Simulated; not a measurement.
# Zn8Rh4, PBE with spin-orbit coupling: a self-consistent calculation at fixed positions

Program: an electronic-structure code (development build), plane waves with its own PAW datasets. The cell is a known structure type with other elements put in, then strained and with its atoms displaced. It was generated, and needn't be a real material.

## Input

Lengths are in Å, energies in eV and positions fractional. Keys for the starting density, mixing and convergence are left out.

```yaml
crystal:
  lattice:
    - [5.428957, 0.017165, 0.031819]
    - [0.018583, 5.863551, -0.002672]
    - [-0.792016, -0.005128, 5.519092]
  atoms:
    - { symbol: Zn, position: [0.376888, 0.10584, 0.206427] }
    - { symbol: Zn, position: [0.561887, 0.614451, 0.28229] }
    - { symbol: Zn, position: [0.594672, 0.911267, 0.790485] }
    - { symbol: Zn, position: [0.407806, 0.405587, 0.700531] }
    - { symbol: Rh, position: [0.225197, 0.435177, 0.322513] }
    - { symbol: Rh, position: [0.821016, 0.948842, 0.199544] }
    - { symbol: Rh, position: [0.821822, 0.554399, 0.694857] }
    - { symbol: Rh, position: [0.224471, 0.078008, 0.816359] }
    - { symbol: Zn, position: [0.889285, 0.267878, 0.00244] }
    - { symbol: Zn, position: [0.071074, 0.784133, 0.481915] }
    - { symbol: Zn, position: [0.078415, 0.685368, 0.009169] }
    - { symbol: Zn, position: [0.918525, 0.223118, 0.521328] }
kpoints:
  mp_grid: { grid: [4, 3, 3], shift: [0.0, 0.0, 0.5] }
magnetization:
  noncollinear: true
  spin_orbit: true
scf:
  occupations: { method: fermi_dirac }
hamiltonian:
  pseudopotentials: { kind: paw_fr }
  xc: pbe
basis:
  ecutwfc: 420
```

## Result

- Free energy: -52167.9272 eV per cell, -4347.3273 eV per atom (its zero depends on the PAW datasets)
- Energy extrapolated to zero smearing: -52167.8737 eV per cell
- Valence electrons: 164
- k-points at the start of the run: 19
- Spin: spinor wavefunctions, with every site's spin moment under 0.01 μB

Electrons near each atom are the smooth valence density's integral over a sphere (radii in Å: Zn 1.40, Rh 1.40). The spheres may overlap, only waves up to 11 Å⁻¹ are summed, and the values aren't ionic charges.

| Atom | Electrons |
|---|---|
| Zn 1 | 11.75 |
| Zn 2 | 11.65 |
| Zn 3 | 11.54 |
| Zn 4 | 11.77 |
| Rh 5 | 16.93 |
| Rh 6 | 16.77 |
| Rh 7 | 16.73 |
| Rh 8 | 16.70 |
| Zn 9 | 11.81 |
| Zn 10 | 11.95 |
| Zn 11 | 11.87 |
| Zn 12 | 11.88 |

Long-wave Fourier components of the smooth valence density, as its integral over the cell times exp(-iG·r), in electrons:

| h k l | d, Å | Re | Im |
|---|---|---|---|
| 0 1 0 | 5.864 | -1.23 | -4.01 |
| 0 0 1 | 5.524 | -0.62 | -0.69 |
| 1 0 0 | 5.378 | 18.5 | -3.39 |
| 1 0 -1 | 4.146 | 3.16 | 2.07 |
| 0 1 -1 | 4.022 | 13.3 | 0.66 |
| 0 1 1 | 4.019 | 21.7 | -2.76 |
| 1 1 0 | 3.976 | -11.9 | 3.76 |
| 1 -1 0 | 3.951 | 12.3 | 1.25 |
| 1 0 1 | 3.615 | -4.75 | 1.18 |
| 1 1 -1 | 3.394 | -30.8 | 5.65 |
| 1 -1 -1 | 3.377 | -31.7 | 4.76 |
| 1 1 1 | 3.082 | 14.3 | -9.49 |
| 1 -1 1 | 3.072 | 11.0 | -8.57 |
| 0 2 0 | 2.932 | 10.4 | -6.07 |

This state isn't known to be the ground state.
